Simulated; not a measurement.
# SnPd2Tb, PBE: a self-consistent calculation at fixed positions

Program: an electronic-structure code (development build), plane waves with its own PAW datasets. The cell is strained, with displaced atoms. It was generated, and needn't be a real material.

## Input

Lengths are in Å, energies in eV and positions fractional. Keys for the starting density, mixing and convergence are left out.

```yaml
crystal:
  lattice:
    - [-0.008725, 3.360305, 3.343934]
    - [3.330626, 0.000207, 3.335002]
    - [3.37861, 3.399356, -0.047776]
  atoms:
    - { symbol: Sn, position: [0.006168, 0.988629, 0.018783] }
    - { symbol: Pd, position: [0.283836, 0.279762, 0.204748] }
    - { symbol: Pd, position: [0.753793, 0.703188, 0.759844] }
    - { symbol: Tb, position: [0.48469, 0.489589, 0.50554] }
kpoints:
  mp_grid: { grid: [5, 5, 5], shift: [0.0, 0.5, 0.0] }
magnetization:
  spin_polarized: true
scf:
  occupations: { method: fermi_dirac }
hamiltonian:
  pseudopotentials: { kind: paw }
  xc: pbe
basis:
  ecutwfc: 420
```

## Result

- Free energy: -29916.7806 eV per cell, -7479.1952 eV per atom (its zero depends on the PAW datasets)
- Energy extrapolated to zero smearing: -29916.6637 eV per cell
- Valence electrons: 69
- k-points at the start of the run: 63
- Spin: collinear
- Total spin moment of the cell: about 6.0 μB

Electrons near each atom are the smooth valence density's integral over a sphere (radii in Å: Sn 1.40, Pd 1.40, Tb 1.40). The spheres may overlap, only waves up to 11 Å⁻¹ are summed, and the values aren't ionic charges. The spin moments are the program's own, from other spheres that don't overlap.

| Atom | Electrons | Spin moment, μB |
|---|---|---|
| Sn 1 | 12.34 | 0.00 |
| Pd 2 | 17.39 | 0.03 |
| Pd 3 | 17.37 | 0.02 |
| Tb 4 | 16.89 | 5.87 |

Long-wave Fourier components of the smooth valence density, as its integral over the cell times exp(-iG·r), in electrons:

| h k l | d, Å | Re | Im |
|---|---|---|---|
| 0 0 1 | 3.940 | 0.86 | -0.15 |
| 1 0 0 | 3.880 | -6.34 | -1.40 |
| 1 1 1 | 3.866 | 0.71 | -2.36 |
| 0 1 0 | 3.866 | -10.4 | -0.54 |
| 1 0 1 | 3.379 | -3.98 | -0.45 |
| 1 1 0 | 3.363 | -2.61 | 3.87 |
| 0 1 1 | 3.358 | -3.53 | -4.20 |
| 0 1 -1 | 2.397 | 32.9 | 1.17 |
| 1 0 -1 | 2.397 | 33.4 | -2.40 |
| 1 1 2 | 2.396 | 34.2 | 2.51 |
| 2 1 1 | 2.370 | 33.3 | -0.03 |
| 1 -1 0 | 2.369 | 33.7 | -3.56 |
| 1 2 1 | 2.357 | 32.3 | 3.37 |
| 1 0 2 | 2.052 | -6.46 | -2.09 |

This state isn't known to be the ground state. An open f shell has many self-consistent states, and a run often ends in a higher one.
